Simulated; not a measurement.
# P4B2Mg2, PBE: a self-consistent calculation at fixed positions

Program: an electronic-structure code (development build), plane waves with its own PAW datasets. The cell is a known structure type with other elements put in, at an estimated volume. It was generated, and needn't be a real material.

## Input

Lengths are in Å, energies in eV and positions fractional. Keys for the starting density, mixing and convergence are left out.

```yaml
crystal:
  lattice:
    - [0.0, 5.437569, 0.0]
    - [5.437569, 0.0, 0.0]
    - [2.718784, 2.718784, -4.791979]
  atoms:
    - { symbol: P, position: [0.6679, 0.125, 0.25] }
    - { symbol: P, position: [0.875, 0.9179, 0.75] }
    - { symbol: P, position: [0.0821, 0.625, 0.25] }
    - { symbol: P, position: [0.375, 0.3321, 0.75] }
    - { symbol: B, position: [0.0, 0.0, 0.0] }
    - { symbol: B, position: [0.75, 0.25, 0.5] }
    - { symbol: Mg, position: [0.25, 0.75, 0.5] }
    - { symbol: Mg, position: [0.5, 0.5, 0.0] }
kpoints:
  mp_grid: { grid: [4, 4, 4], shift: [0.0, 0.0, 0.0] }
magnetization:
  spin_polarized: false
scf:
  occupations: { method: fermi_dirac, width: 0.0407 }
  lower_state_search: "off"
hamiltonian:
  pseudopotentials: { kind: paw }
  xc: pbe
basis:
  ecutwfc: 420
```

## Result

- Free energy: -7181.7947 eV per cell, -897.7243 eV per atom (its zero depends on the PAW datasets)
- Energy extrapolated to zero smearing: -7181.7807 eV per cell
- Valence electrons: 46
- k-points at the start of the run: 13
- Spin: not polarised

Electrons near each atom are the smooth valence density's integral over a sphere (radii in Å: P 1.39, B 1.15, Mg 1.40). The spheres may overlap, only waves up to 11 Å⁻¹ are summed, and the values aren't ionic charges.

| Atom | Electrons |
|---|---|
| P 1 | 4.58 |
| P 2 | 4.58 |
| P 3 | 4.58 |
| P 4 | 4.58 |
| B 5 | 2.67 |
| B 6 | 2.67 |
| Mg 7 | 9.34 |
| Mg 8 | 9.34 |

Long-wave Fourier components of the smooth valence density, as its integral over the cell times exp(-iG·r), in electrons:

| h k l | d, Å | Re | Im |
|---|---|---|---|
| 0 1 1 | 4.729 | -5.01 | -5.01 |
| 1 0 1 | 4.729 | -5.01 | 5.01 |
| 0 1 0 | 4.729 | -5.01 | 5.01 |
| 1 0 0 | 4.729 | -5.01 | -5.01 |
| 1 1 2 | 2.999 | 16.9 | -6.96 |
| 1 -1 1 | 2.999 | 16.9 | 6.96 |
| 1 -1 -1 | 2.999 | 16.9 | -6.96 |
| 1 1 0 | 2.999 | 16.9 | 6.96 |
| 0 1 2 | 2.754 | -6.31 | 6.31 |
| 0 1 -1 | 2.754 | -6.31 | -6.31 |
| 1 0 2 | 2.754 | -6.31 | -6.31 |
| 1 0 -1 | 2.754 | -6.31 | 6.31 |
| 0 2 1 | 2.719 | 10.5 | 0.00 |
| 2 0 1 | 2.719 | 10.5 | 0.00 |

This state isn't known to be the ground state.
